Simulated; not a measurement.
# Pr4Be2P4O2, PBE: a self-consistent calculation at fixed positions

Program: an electronic-structure code (development build), plane waves with its own PAW datasets. The cell is a known structure type with other elements put in, then strained and with its atoms displaced. It was generated, and needn't be a real material.

## Input

Lengths are in Å, energies in eV and positions fractional. Keys for the starting density, mixing and convergence are left out.

```yaml
crystal:
  lattice:
    - [0.084671, 4.162814, -0.065021]
    - [7.394052, -1.930839, 0.038042]
    - [-0.971166, 2.176468, -7.269754]
  atoms:
    - { symbol: Pr, position: [0.133666, 0.956987, 0.71027] }
    - { symbol: Pr, position: [0.836353, 0.033465, 0.328774] }
    - { symbol: Pr, position: [0.176269, 0.621624, 0.285921] }
    - { symbol: Pr, position: [0.814264, 0.38002, 0.731008] }
    - { symbol: Be, position: [0.450652, 0.70768, 0.860943] }
    - { symbol: Be, position: [0.539034, 0.298687, 0.147211] }
    - { symbol: P, position: [0.14705, 0.262325, 0.948552] }
    - { symbol: P, position: [0.82949, 0.738776, 0.033666] }
    - { symbol: P, position: [0.560094, 0.664096, 0.541992] }
    - { symbol: P, position: [0.425978, 0.372504, 0.472092] }
    - { symbol: O, position: [0.277779, 0.908562, 0.360815] }
    - { symbol: O, position: [0.76937, 0.084908, 0.607197] }
kpoints:
  mp_grid: { grid: [5, 3, 3], shift: [0.0, 0.5, 0.0] }
magnetization:
  spin_polarized: false
scf:
  occupations: { method: fermi_dirac }
  lower_state_search: "off"
hamiltonian:
  pseudopotentials: { kind: paw }
  xc: pbe
basis:
  ecutwfc: 420
```

## Result

- Free energy: -32091.7467 eV per cell, -2674.3122 eV per atom (its zero depends on the PAW datasets)
- Energy extrapolated to zero smearing: -32091.0059 eV per cell
- Valence electrons: 88
- k-points at the start of the run: 23
- Spin: not polarised

Electrons near each atom are the smooth valence density's integral over a sphere (radii in Å: Pr 1.40, Be 1.31, P 1.39, O 0.95). The spheres may overlap, only waves up to 11 Å⁻¹ are summed, and the values aren't ionic charges.

| Atom | Electrons |
|---|---|
| Pr 1 | 10.50 |
| Pr 2 | 10.69 |
| Pr 3 | 10.61 |
| Pr 4 | 10.57 |
| Be 5 | 1.71 |
| Be 6 | 1.54 |
| P 7 | 4.55 |
| P 8 | 4.51 |
| P 9 | 4.79 |
| P 10 | 4.75 |
| O 11 | 5.73 |
| O 12 | 5.77 |

Long-wave Fourier components of the smooth valence density, as its integral over the cell times exp(-iG·r), in electrons:

| h k l | d, Å | Re | Im |
|---|---|---|---|
| 0 1 0 | 7.358 | 8.43 | 1.57 |
| 0 0 1 | 7.234 | -17.8 | 1.14 |
| 0 1 -1 | 5.564 | -19.4 | -0.28 |
| 0 1 1 | 4.831 | 3.59 | -0.50 |
| 1 0 0 | 3.908 | 11.4 | 1.03 |
| 1 0 1 | 3.892 | -5.61 | 1.01 |
| 1 -1 1 | 3.884 | 13.7 | -0.82 |
| 1 -1 0 | 3.752 | -4.48 | 1.92 |
| 0 2 0 | 3.679 | 10.1 | 1.41 |
| 0 0 2 | 3.617 | -14.5 | 4.20 |
| 0 2 -1 | 3.483 | 0.06 | 1.71 |
| 0 1 -2 | 3.443 | 0.72 | -2.45 |
| 1 1 0 | 3.213 | 15.9 | 0.31 |
| 1 -1 2 | 3.166 | 10.1 | 2.14 |

This state isn't known to be the ground state.
